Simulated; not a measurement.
# As11Pb3, PBE: a self-consistent calculation at fixed positions

Program: an electronic-structure code (development build), plane waves with its own PAW datasets. The cell is a slab in vacuum. It was generated, and needn't be a real material.

## Input

Lengths are in Å, energies in eV and positions fractional. Keys for the starting density, mixing and convergence are left out.

```yaml
crystal:
  lattice:
    - [7.095597, 0.0, 0.0]
    - [3.29577, 7.300393, 0.0]
    - [0.0, 0.0, 17.629675]
  atoms:
    - { symbol: As, position: [0.617582, 0.819978, 0.092623] }
    - { symbol: As, position: [0.67078, 0.553344, 0.294489] }
    - { symbol: As, position: [0.532147, 0.776697, 0.377981] }
    - { symbol: As, position: [0.371506, 0.111496, 0.174987] }
    - { symbol: Pb, position: [0.166789, 0.003823, 0.281413] }
    - { symbol: As, position: [0.123282, 0.267569, 0.094998] }
    - { symbol: As, position: [0.334635, 0.775848, 0.092931] }
    - { symbol: As, position: [0.457789, 0.494181, 0.264806] }
    - { symbol: Pb, position: [0.96854, 0.567887, 0.161664] }
    - { symbol: Pb, position: [0.978138, 0.03541, 0.001133] }
    - { symbol: As, position: [0.536823, 0.450127, 0.046713] }
    - { symbol: As, position: [0.647045, 0.193679, 0.160419] }
    - { symbol: As, position: [0.157068, 0.726636, 0.202143] }
    - { symbol: As, position: [0.96252, 0.323466, 0.364993] }
kpoints:
  mp_grid: { grid: [3, 3, 1], shift: [0.5, 0.5, 0.0] }
magnetization:
  spin_polarized: false
scf:
  occupations: { method: fermi_dirac }
  lower_state_search: "off"
hamiltonian:
  pseudopotentials: { kind: paw }
  xc: pbe
basis:
  ecutwfc: 420
```

## Result

- Free energy: -89123.8105 eV per cell, -6365.9865 eV per atom (its zero depends on the PAW datasets)
- Energy extrapolated to zero smearing: -89123.6745 eV per cell
- Valence electrons: 207
- k-points at the start of the run: 5
- Spin: not polarised

Electrons near each atom are the smooth valence density's integral over a sphere (radii in Å: As 1.40, Pb 1.40). The spheres may overlap, only waves up to 11 Å⁻¹ are summed, and the values aren't ionic charges.

| Atom | Electrons |
|---|---|
| As 1 | 14.12 |
| As 2 | 15.21 |
| As 3 | 13.98 |
| As 4 | 14.37 |
| Pb 5 | 12.05 |
| As 6 | 14.23 |
| As 7 | 14.31 |
| As 8 | 14.94 |
| Pb 9 | 12.31 |
| Pb 10 | 11.85 |
| As 11 | 13.74 |
| As 12 | 13.88 |
| As 13 | 14.42 |
| As 14 | 13.79 |

Long-wave Fourier components of the smooth valence density, as its integral over the cell times exp(-iG·r), in electrons:

| h k l | d, Å | Re | Im |
|---|---|---|---|
| 0 0 1 | 17.630 | 62.3 | -144 |
| 0 0 2 | 8.815 | -29.7 | -47.7 |
| 0 1 0 | 7.300 | -11.0 | 7.17 |
| 0 1 1 | 6.745 | 17.8 | 11.7 |
| 0 1 -1 | 6.745 | 2.96 | -18.5 |
| 1 0 0 | 6.467 | -20.8 | -11.3 |
| 1 1 0 | 6.294 | 17.7 | -45.9 |
| 1 0 1 | 6.072 | -16.5 | 7.25 |
| 1 0 -1 | 6.072 | 7.27 | -29.4 |
| 1 1 1 | 5.928 | -18.7 | 8.07 |
| 1 1 -1 | 5.928 | 41.2 | 19.5 |
| 0 0 3 | 5.877 | 4.11 | -28.3 |
| 0 1 2 | 5.622 | 13.7 | -13.6 |
| 0 1 -2 | 5.622 | 16.5 | 4.78 |

This state isn't known to be the ground state.
